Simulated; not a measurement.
# Rb2O6N2, PBE: a self-consistent calculation at fixed positions

Program: an electronic-structure code (development build), plane waves with its own PAW datasets. The cell is strained, with displaced atoms. It was generated, and needn't be a real material.

## Input

Lengths are in Å, energies in eV and positions fractional. Keys for the starting density, mixing and convergence are left out.

```yaml
crystal:
  lattice:
    - [5.572782, 0.25578, -0.145462]
    - [0.233844, 5.288124, -0.010588]
    - [-0.123156, -0.009806, 4.748789]
  atoms:
    - { symbol: Rb, position: [0.986582, 0.493648, 0.586933] }
    - { symbol: Rb, position: [0.495266, 0.993977, 0.387292] }
    - { symbol: O, position: [0.977772, 0.002429, 0.247183] }
    - { symbol: O, position: [0.521311, 0.493017, 0.722419] }
    - { symbol: O, position: [0.183465, 0.01286, 0.881212] }
    - { symbol: O, position: [0.819111, 0.020487, 0.88233] }
    - { symbol: O, position: [0.675242, 0.495577, 0.13422] }
    - { symbol: O, position: [0.299794, 0.507394, 0.137382] }
    - { symbol: "N", position: [0.001379, 0.014782, 0.987904] }
    - { symbol: "N", position: [0.512482, 0.478289, 0.019141] }
kpoints:
  mp_grid: { grid: [3, 4, 4], shift: [0.5, 0.5, 0.0] }
magnetization:
  spin_polarized: false
scf:
  occupations: { method: fermi_dirac }
  lower_state_search: "off"
hamiltonian:
  pseudopotentials: { kind: paw }
  xc: pbe
basis:
  ecutwfc: 420
```

## Result

- Free energy: -10697.8761 eV per cell, -1069.7876 eV per atom (its zero depends on the PAW datasets)
- Energy extrapolated to zero smearing: -10697.8761 eV per cell
- Valence electrons: 64
- k-points at the start of the run: 24
- Spin: not polarised

Electrons near each atom are the smooth valence density's integral over a sphere (radii in Å: Rb 1.40, O 0.95, N 1.02). The spheres may overlap, only waves up to 11 Å⁻¹ are summed, and the values aren't ionic charges.

| Atom | Electrons |
|---|---|
| Rb 1 | 7.49 |
| Rb 2 | 7.49 |
| O 3 | 6.07 |
| O 4 | 5.72 |
| O 5 | 6.23 |
| O 6 | 6.41 |
| O 7 | 6.52 |
| O 8 | 5.82 |
| N 9 | 7.83 |
| N 10 | 7.02 |

Long-wave Fourier components of the smooth valence density, as the integral over the cell of the density times exp(-iG·r), in electrons:

| h k l | d, Å | Re | Im |
|---|---|---|---|
| 1 0 0 | 5.551 | 0.35 | 1.68 |
| 0 1 0 | 5.272 | 0.02 | -2.33 |
| 0 0 1 | 4.744 | 11.4 | -1.83 |
| 1 1 0 | 4.006 | 14.8 | -1.15 |
| 1 0 -1 | 3.702 | 1.55 | -2.82 |
| 1 -1 0 | 3.662 | 13.3 | 0.04 |
| 0 1 -1 | 3.527 | 1.06 | -0.18 |
| 0 1 1 | 3.526 | 3.28 | -2.56 |
| 1 0 1 | 3.517 | 0.41 | 2.00 |
| 1 1 -1 | 3.119 | 15.8 | 0.24 |
| 1 1 1 | 3.005 | 18.6 | 0.67 |
| 1 -1 -1 | 2.947 | 14.4 | -0.04 |
| 1 -1 1 | 2.852 | 16.9 | 0.63 |
| 2 0 0 | 2.775 | 9.19 | -0.35 |

This state isn't known to be the ground state.
